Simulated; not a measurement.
# Mg3NF3, a composed functional: a self-consistent calculation at fixed positions

Program: an electronic-structure code (development build), plane waves with its own PAW datasets. The cell is a slab in vacuum. It was generated, and needn't be a real material.

## Input

Lengths are in Å, energies in eV and positions fractional. Keys for the starting density, mixing and convergence are left out.

```yaml
crystal:
  lattice:
    - [4.254805, 0.0, 0.0]
    - [-0.004173, -4.242821, 0.0]
    - [0.0, 0.0, 19.19132852]
  atoms:
    - { symbol: Mg, position: [0.50649, 0.509204, 0.44497496] }
    - { symbol: Mg, position: [0.495904, 0.006003, 0.5559488] }
    - { symbol: Mg, position: [0.004266, 0.504426, 0.5561144] }
    - { symbol: "N", position: [0.508769, 0.49483, 0.55709163] }
    - { symbol: F, position: [0.012178, 0.001997, 0.55359068] }
    - { symbol: F, position: [0.990513, 0.497475, 0.44713815] }
    - { symbol: F, position: [0.498386, 0.995663, 0.44290837] }
kpoints:
  mp_grid: { grid: [4, 4, 1], shift: [0.5, 0.5, 0.0] }
magnetization:
  spin_polarized: false
scf:
  occupations: { method: fermi_dirac, width: 0.02 }
  lower_state_search: "off"
hamiltonian:
  pseudopotentials: { kind: paw }
  xc: { exchange: rpw86, correlation: lyp }
efield:
  axis: 3
  dipole_correction: true
basis:
  ecutwfc: 420
```

## Result

- Free energy: -8650.7058 eV per cell, -1235.8151 eV per atom (its zero depends on the PAW datasets)
- Energy extrapolated to zero smearing: -8650.7058 eV per cell
- Valence electrons: 56
- k-points at the start of the run: 8
- Spin: not polarised

Electrons near each atom are the smooth valence density's integral over a sphere (radii in Å: Mg 1.40, N 1.02, F 0.96). The spheres may overlap, only waves up to 11 Å⁻¹ are summed, and the values aren't ionic charges.

| Atom | Electrons |
|---|---|
| Mg 1 | 9.19 |
| Mg 2 | 9.36 |
| Mg 3 | 9.38 |
| N 4 | 4.88 |
| F 5 | 6.75 |
| F 6 | 6.71 |
| F 7 | 6.70 |

Long-wave Fourier components of the smooth valence density, as its integral over the cell times exp(-iG·r), in electrons:

| h k l | d, Å | Re | Im |
|---|---|---|---|
| 0 0 1 | 19.191 | -52.2 | 2.82 |
| 0 0 2 | 9.596 | 41.5 | -5.03 |
| 0 0 3 | 6.397 | -26.1 | 6.26 |
| 0 0 4 | 4.798 | 8.82 | -6.46 |
| 1 0 0 | 4.255 | -6.19 | -0.01 |
| 0 1 0 | 4.243 | -6.16 | 0.23 |
| 1 0 1 | 4.154 | 6.11 | 3.20 |
| 1 0 -1 | 4.154 | 5.26 | -3.18 |
| 0 1 1 | 4.143 | 6.05 | 2.64 |
| 0 1 -1 | 4.143 | 5.47 | -3.06 |
| 1 0 2 | 3.890 | -5.07 | -5.99 |
| 1 0 -2 | 3.890 | -3.49 | 5.96 |
| 0 1 2 | 3.880 | -5.19 | -5.26 |
| 0 1 -2 | 3.880 | -4.13 | 5.60 |

This state isn't known to be the ground state.
